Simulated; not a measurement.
# Tl2F4Br2Sr2, PBE: a self-consistent calculation at fixed positions

Program: an electronic-structure code (development build), plane waves with its own PAW datasets. The cell is a known structure type with other elements put in, at an estimated volume. It was generated, and needn't be a real material.

## Input

Lengths are in Å, energies in eV and positions fractional. Keys for the starting density, mixing and convergence are left out.

```yaml
crystal:
  lattice:
    - [5.796232, 0.0, 0.0]
    - [2.898116, -6.444132, 0.0]
    - [0.0, 0.0, -5.674028]
  atoms:
    - { symbol: Tl, position: [0.0796, 0.8408, 0.75] }
    - { symbol: Tl, position: [0.9204, 0.1592, 0.25] }
    - { symbol: F, position: [0.247, 0.0, 0.0] }
    - { symbol: F, position: [0.753, 0.0, 0.5] }
    - { symbol: F, position: [0.753, 0.0, 0.0] }
    - { symbol: F, position: [0.247, 0.0, 0.5] }
    - { symbol: Br, position: [0.7456, 0.5088, 0.75] }
    - { symbol: Br, position: [0.2544, 0.4912, 0.25] }
    - { symbol: Sr, position: [0.3943, 0.2114, 0.75] }
    - { symbol: Sr, position: [0.6057, 0.7886, 0.25] }
kpoints:
  mp_grid: { grid: [4, 3, 3], shift: [0.0, 0.0, 0.5] }
magnetization:
  spin_polarized: false
scf:
  occupations: { method: fermi_dirac }
  lower_state_search: "off"
hamiltonian:
  pseudopotentials: { kind: paw }
  xc: pbe
basis:
  ecutwfc: 420
```

## Result

- Free energy: -38788.0414 eV per cell, -3878.8041 eV per atom (its zero depends on the PAW datasets)
- Energy extrapolated to zero smearing: -38788.0414 eV per cell
- Valence electrons: 88
- k-points at the start of the run: 14
- Spin: not polarised

Electrons near each atom are the smooth valence density's integral over a sphere (radii in Å: Tl 1.40, F 0.96, Br 1.40, Sr 1.40). The spheres may overlap, only waves up to 11 Å⁻¹ are summed, and the values aren't ionic charges.

| Atom | Electrons |
|---|---|
| Tl 1 | 11.40 |
| Tl 2 | 11.40 |
| F 3 | 6.76 |
| F 4 | 6.76 |
| F 5 | 6.76 |
| F 6 | 6.76 |
| Br 7 | 6.09 |
| Br 8 | 6.09 |
| Sr 9 | 8.01 |
| Sr 10 | 8.01 |

Long-wave Fourier components of the smooth valence density, as its integral over the cell times exp(-iG·r), in electrons:

| h k l | d, Å | Re | Im |
|---|---|---|---|
| 0 1 0 | 6.444 | 30.7 | 0.00 |
| 1 0 0 | 5.286 | 6.79 | 0.00 |
| 1 1 0 | 5.286 | 6.79 | 0.00 |
| 0 1 1 | 4.258 | -3.87 | 0.00 |
| 0 1 -1 | 4.258 | 3.87 | 0.00 |
| 1 0 1 | 3.868 | 7.34 | 0.00 |
| 1 0 -1 | 3.868 | -7.34 | 0.00 |
| 1 1 1 | 3.868 | -7.34 | 0.00 |
| 1 1 -1 | 3.868 | 7.34 | 0.00 |
| 1 2 0 | 3.451 | 6.20 | 0.00 |
| 1 -1 0 | 3.451 | 6.20 | 0.00 |
| 0 2 0 | 3.222 | 13.9 | 0.00 |
| 1 2 1 | 2.949 | -27.6 | 0.00 |
| 1 2 -1 | 2.949 | 27.6 | 0.00 |

This state isn't known to be the ground state.
